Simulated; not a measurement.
# Re2Li4O6, a composed functional: a self-consistent calculation at fixed positions

Program: an electronic-structure code (development build), plane waves with its own PAW datasets. The cell is a slab in vacuum. It was generated, and needn't be a real material.

## Input

Lengths are in Å, energies in eV and positions fractional. Keys for the starting density, mixing and convergence are left out.

```yaml
crystal:
  lattice:
    - [5.597329, 0.0, 0.0]
    - [-2.140199, 4.39551, 0.0]
    - [0.0, 0.0, 11.934972]
  atoms:
    - { symbol: Re, position: [0.182183, 0.734898, 0.247663] }
    - { symbol: Re, position: [0.546673, 0.44135, 0.067324] }
    - { symbol: Li, position: [0.031155, 0.169595, 0.120441] }
    - { symbol: Li, position: [0.633374, 0.47342, 0.303253] }
    - { symbol: Li, position: [0.641796, 0.941129, 0.183802] }
    - { symbol: Li, position: [0.008815, 0.646891, 0.014315] }
    - { symbol: O, position: [0.84536, 0.714241, 0.152766] }
    - { symbol: O, position: [0.809908, 0.243823, 0.035608] }
    - { symbol: O, position: [0.939711, 0.27449, 0.263668] }
    - { symbol: O, position: [0.322802, 0.642144, 0.112378] }
    - { symbol: O, position: [0.493663, 0.735467, 0.318829] }
    - { symbol: O, position: [0.378414, 0.165165, 0.21351] }
kpoints:
  mp_grid: { grid: [4, 4, 1], shift: [0.0, 0.5, 0.0] }
magnetization:
  spin_polarized: false
scf:
  occupations: { method: cold, width: 0.1521 }
  lower_state_search: "off"
hamiltonian:
  pseudopotentials: { kind: paw }
  xc:
    exchange: { pbe: { weight: 1.0, kappa: 0.612, mu: 0.1444 } }
    correlation: lda
basis:
  ecutwfc: 420
```

## Result

- Free energy: -25908.9099 eV per cell, -2159.0758 eV per atom (its zero depends on the PAW datasets)
- Energy extrapolated to zero smearing: -25908.9139 eV per cell
- Valence electrons: 78
- k-points at the start of the run: 8
- Spin: not polarised

Electrons near each atom are the smooth valence density's integral over a sphere (radii in Å: Re 1.40, Li 1.40, O 0.95). The spheres may overlap, only waves up to 11 Å⁻¹ are summed, and the values aren't ionic charges.

| Atom | Electrons |
|---|---|
| Re 1 | 13.96 |
| Re 2 | 13.81 |
| Li 3 | 4.14 |
| Li 4 | 3.66 |
| Li 5 | 4.25 |
| Li 6 | 3.61 |
| O 7 | 5.78 |
| O 8 | 5.63 |
| O 9 | 5.58 |
| O 10 | 5.77 |
| O 11 | 5.65 |
| O 12 | 5.70 |

Long-wave Fourier components of the smooth valence density, as the integral over the cell of the density times exp(-iG·r), in electrons:

| h k l | d, Å | Re | Im |
|---|---|---|---|
| 0 0 1 | 11.935 | 30.4 | -54.7 |
| 0 0 2 | 5.968 | -15.5 | -23.6 |
| 1 0 0 | 5.032 | -6.56 | -1.11 |
| 1 0 1 | 4.637 | -9.22 | 8.68 |
| 1 0 -1 | 4.637 | 2.92 | 2.57 |
| 1 -1 0 | 4.400 | -5.95 | -1.61 |
| 0 1 0 | 4.396 | -14.5 | 6.26 |
| 1 -1 1 | 4.128 | 2.34 | 0.75 |
| 1 -1 -1 | 4.128 | 2.36 | -11.2 |
| 0 1 1 | 4.125 | -1.35 | 1.74 |
| 0 1 -1 | 4.125 | -18.9 | -10.7 |
| 0 0 3 | 3.978 | 2.40 | 1.46 |
| 1 0 2 | 3.847 | -2.61 | 14.1 |
| 1 0 -2 | 3.847 | -5.54 | 10.3 |

This state isn't known to be the ground state.
